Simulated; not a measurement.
# Rb3AuHg, a composed functional: a self-consistent calculation at fixed positions

Program: an electronic-structure code (development build), plane waves with its own PAW datasets. The cell is a known structure type with other elements put in, at an estimated volume. It was generated, and needn't be a real material.

## Input

Lengths are in Å, energies in eV and positions fractional. Keys for the starting density, mixing and convergence are left out.

```yaml
crystal:
  lattice:
    - [5.712419, 0.0, 0.0]
    - [0.0, 5.712419, 0.0]
    - [0.0, 0.0, 5.712419]
  atoms:
    - { symbol: Rb, position: [0.5, 0.5, 0.0] }
    - { symbol: Rb, position: [0.0, 0.5, 0.5] }
    - { symbol: Rb, position: [0.5, 0.0, 0.5] }
    - { symbol: Au, position: [0.0, 0.0, 0.0] }
    - { symbol: Hg, position: [0.5, 0.5, 0.5] }
kpoints:
  mp_grid: { grid: [2, 2, 2], shift: [0, 0, 0] }
magnetization:
  spin_polarized: false
scf:
  occupations: { method: fermi_dirac }
hamiltonian:
  pseudopotentials: { kind: paw }
  xc:
    exchange: pbe
    correlation: pbe
    exx: { coeff: 0.415, omega: 0.214 }
basis:
  ecutwfc: 420
```

## Result

The hybrid ran on the mesh above. Its free energy and density were then corrected to a 3×3×3 mesh, by adding the change that a PBE run showed between the two meshes.

- Free energy: -36784.5247 eV per cell, -7356.9049 eV per atom (its zero depends on the PAW datasets)
- Valence electrons: 66
- k-points at the start of the run: 4
- Spin: not polarised

Electrons near each atom are the smooth valence density's integral over a sphere (radii in Å: Rb 1.40, Au 1.40, Hg 1.40). The spheres may overlap, only waves up to 11 Å⁻¹ are summed, and the values aren't ionic charges.

| Atom | Electrons |
|---|---|
| Rb 1 | 7.55 |
| Rb 2 | 7.55 |
| Rb 3 | 7.55 |
| Au 4 | 17.74 |
| Hg 5 | 18.87 |

Long-wave Fourier components of the smooth valence density, as its integral over the cell times exp(-iG·r), in electrons:

| h k l | d, Å | Re | Im |
|---|---|---|---|
| 0 0 1 | 5.712 | -7.70 | 0.00 |
| 0 1 0 | 5.712 | -7.70 | 0.00 |
| 1 0 0 | 5.712 | -7.70 | 0.00 |
| 0 1 1 | 4.039 | 24.3 | 0.00 |
| 0 1 -1 | 4.039 | 24.3 | 0.00 |
| 1 0 1 | 4.039 | 24.3 | 0.00 |
| 1 0 -1 | 4.039 | 24.3 | 0.00 |
| 1 1 0 | 4.039 | 24.3 | 0.00 |
| 1 -1 0 | 4.039 | 24.3 | 0.00 |
| 1 1 1 | 3.298 | 13.2 | 0.00 |
| 1 1 -1 | 3.298 | 13.2 | 0.00 |
| 1 -1 1 | 3.298 | 13.2 | 0.00 |
| 1 -1 -1 | 3.298 | 13.2 | 0.00 |
| 0 0 2 | 2.856 | 34.9 | 0.00 |

This state isn't known to be the ground state.
